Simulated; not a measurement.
# EuCl2, PBEsol +U with spin-orbit coupling: a self-consistent calculation at fixed positions

Program: an electronic-structure code (development build), plane waves with its own PAW datasets. The cell is a known structure type with other elements put in, at an estimated volume. It was generated, and needn't be a real material.

## Input

Lengths are in Å, energies in eV and positions fractional. Keys for the starting density, mixing and convergence are left out.

```yaml
crystal:
  lattice:
    - [0.0, 3.411969, 3.411969]
    - [3.411969, 0.0, 3.411969]
    - [3.411969, 3.411969, 0.0]
  atoms:
    - { symbol: Eu, position: [0.0, 0.0, 0.0] }
    - { symbol: Cl, position: [0.25, 0.25, 0.25] }
    - { symbol: Cl, position: [0.75, 0.75, 0.75] }
kpoints:
  mp_grid: { grid: [5, 5, 5], shift: [0.0, 0.0, 0.0] }
magnetization:
  noncollinear: true
  spin_orbit: true
scf:
  occupations: { method: fermi_dirac }
hamiltonian:
  pseudopotentials: { kind: paw_fr }
  xc: pbesol
  hubbard:
    projectors: all-electron-ortho-atomic
    sites: [{ species: Eu, l: f, u_eff: 3.66 }]
basis:
  ecutwfc: 420
```

## Result

- Free energy: -10795.1090 eV per cell, -3598.3697 eV per atom (its zero depends on the PAW datasets)
- Energy extrapolated to zero smearing: -10795.0314 eV per cell
- Valence electrons: 31
- k-points at the start of the run: 63 (the crystal's symmetry wasn't imposed)
- Spin: spinor wavefunctions, with every site's spin moment under 0.01 μB

Electrons near each atom are the smooth valence density's integral over a sphere (radii in Å: Eu 1.40, Cl 1.28). The spheres may overlap, only waves up to 11 Å⁻¹ are summed, and the values aren't ionic charges.

| Atom | Electrons |
|---|---|
| Eu 1 | 14.73 |
| Cl 2 | 6.25 |
| Cl 3 | 6.25 |

Eigenvalues of the Hubbard occupation matrices (spin and orbital together):

- Eu 1 4f: 0.00 0.00 0.00 0.00 0.01 0.01 0.40 0.40 1.00 1.00 1.00 1.00 1.00 1.00

Long-wave Fourier components of the smooth valence density, as the integral over the cell of the density times exp(-iG·r), in electrons:

| h k l | d, Å | Re | Im |
|---|---|---|---|
| 0 0 1 | 3.940 | 11.8 | 0.00 |
| 0 1 0 | 3.940 | 11.8 | 0.00 |
| 1 0 0 | 3.940 | 11.8 | 0.00 |
| 1 1 1 | 3.940 | 11.8 | 0.00 |
| 0 1 1 | 3.412 | 2.46 | 0.00 |
| 1 0 1 | 3.412 | 2.46 | 0.00 |
| 1 1 0 | 3.412 | 2.46 | 0.00 |
| 0 1 -1 | 2.413 | 12.6 | 0.00 |
| 1 0 -1 | 2.413 | 12.6 | 0.00 |
| 1 1 2 | 2.413 | 12.6 | 0.00 |
| 1 2 1 | 2.413 | 12.6 | 0.00 |
| 1 -1 0 | 2.413 | 12.6 | 0.00 |
| 2 1 1 | 2.413 | 12.6 | 0.00 |
| 0 1 2 | 2.058 | 6.28 | 0.00 |

A later search on this cell and these settings reached a lower state, so the state above isn't the ground state.
